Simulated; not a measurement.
# NbF6Li2, r2SCAN: a self-consistent calculation at fixed positions

Program: an electronic-structure code (development build), plane waves with its own PAW datasets. The cell is strained, with displaced atoms. It was generated, and needn't be a real material.

## Input

Lengths are in Å, energies in eV and positions fractional. Keys for the starting density, mixing and convergence are left out.

```yaml
crystal:
  lattice:
    - [2.512243, 4.282452, 0.061744]
    - [-2.437699, 4.239413, 0.060517]
    - [0.001141, 0.065664, 4.494694]
  atoms:
    - { symbol: Nb, position: [0.009564, 0.985016, 0.004723] }
    - { symbol: F, position: [0.358115, 0.668582, 0.276023] }
    - { symbol: F, position: [0.999093, 0.320532, 0.254431] }
    - { symbol: F, position: [0.676426, 0.982002, 0.260882] }
    - { symbol: F, position: [0.001869, 0.670769, 0.733945] }
    - { symbol: F, position: [0.668539, 0.314459, 0.743719] }
    - { symbol: F, position: [0.325011, 0.003177, 0.736049] }
    - { symbol: Li, position: [0.33815, 0.329558, 0.501686] }
    - { symbol: Li, position: [0.682527, 0.655225, 0.501314] }
kpoints:
  mp_grid: { grid: [4, 4, 4], shift: [0.0, 0.5, 0.0] }
magnetization:
  spin_polarized: false
scf:
  occupations: { method: gaussian, width: 0.077 }
  lower_state_search: "off"
hamiltonian:
  pseudopotentials: { kind: paw }
  xc: r2scan
basis:
  ecutwfc: 500
```

## Result

- Free energy: -9843.7005 eV per cell, -1093.7445 eV per atom (its zero depends on the PAW datasets)
- Energy extrapolated to zero smearing: -9843.6761 eV per cell
- Valence electrons: 61
- k-points at the start of the run: 32
- Spin: not polarised

Electrons near each atom are the smooth valence density's integral over a sphere (radii in Å: Nb 1.40, F 0.96, Li 1.40). The spheres may overlap, only waves up to 11 Å⁻¹ are summed, and the values aren't ionic charges.

| Atom | Electrons |
|---|---|
| Nb 1 | 11.57 |
| F 2 | 6.77 |
| F 3 | 6.77 |
| F 4 | 6.78 |
| F 5 | 6.78 |
| F 6 | 6.77 |
| F 7 | 6.78 |
| Li 8 | 3.73 |
| Li 9 | 3.94 |

Long-wave Fourier components of the smooth valence density, as its integral over the cell times exp(-iG·r), in electrons:

| h k l | d, Å | Re | Im |
|---|---|---|---|
| 0 0 1 | 4.493 | 1.51 | -0.18 |
| 1 0 0 | 4.312 | 6.61 | 0.20 |
| 1 1 0 | 4.259 | 7.01 | -0.46 |
| 0 1 0 | 4.247 | 7.67 | 0.84 |
| 1 1 1 | 3.137 | 6.53 | 0.15 |
| 1 0 1 | 3.134 | 9.86 | 0.55 |
| 0 1 1 | 3.109 | 9.56 | -0.20 |
| 1 0 -1 | 3.089 | 8.02 | -0.36 |
| 0 1 -1 | 3.065 | 7.77 | -0.32 |
| 1 1 -1 | 3.047 | 10.1 | 0.01 |
| 2 1 0 | 2.482 | -7.36 | 0.03 |
| 1 -1 0 | 2.475 | -4.50 | -0.20 |
| 1 2 0 | 2.445 | -5.76 | -0.09 |
| 0 0 2 | 2.247 | -18.7 | -0.06 |

This state isn't known to be the ground state.
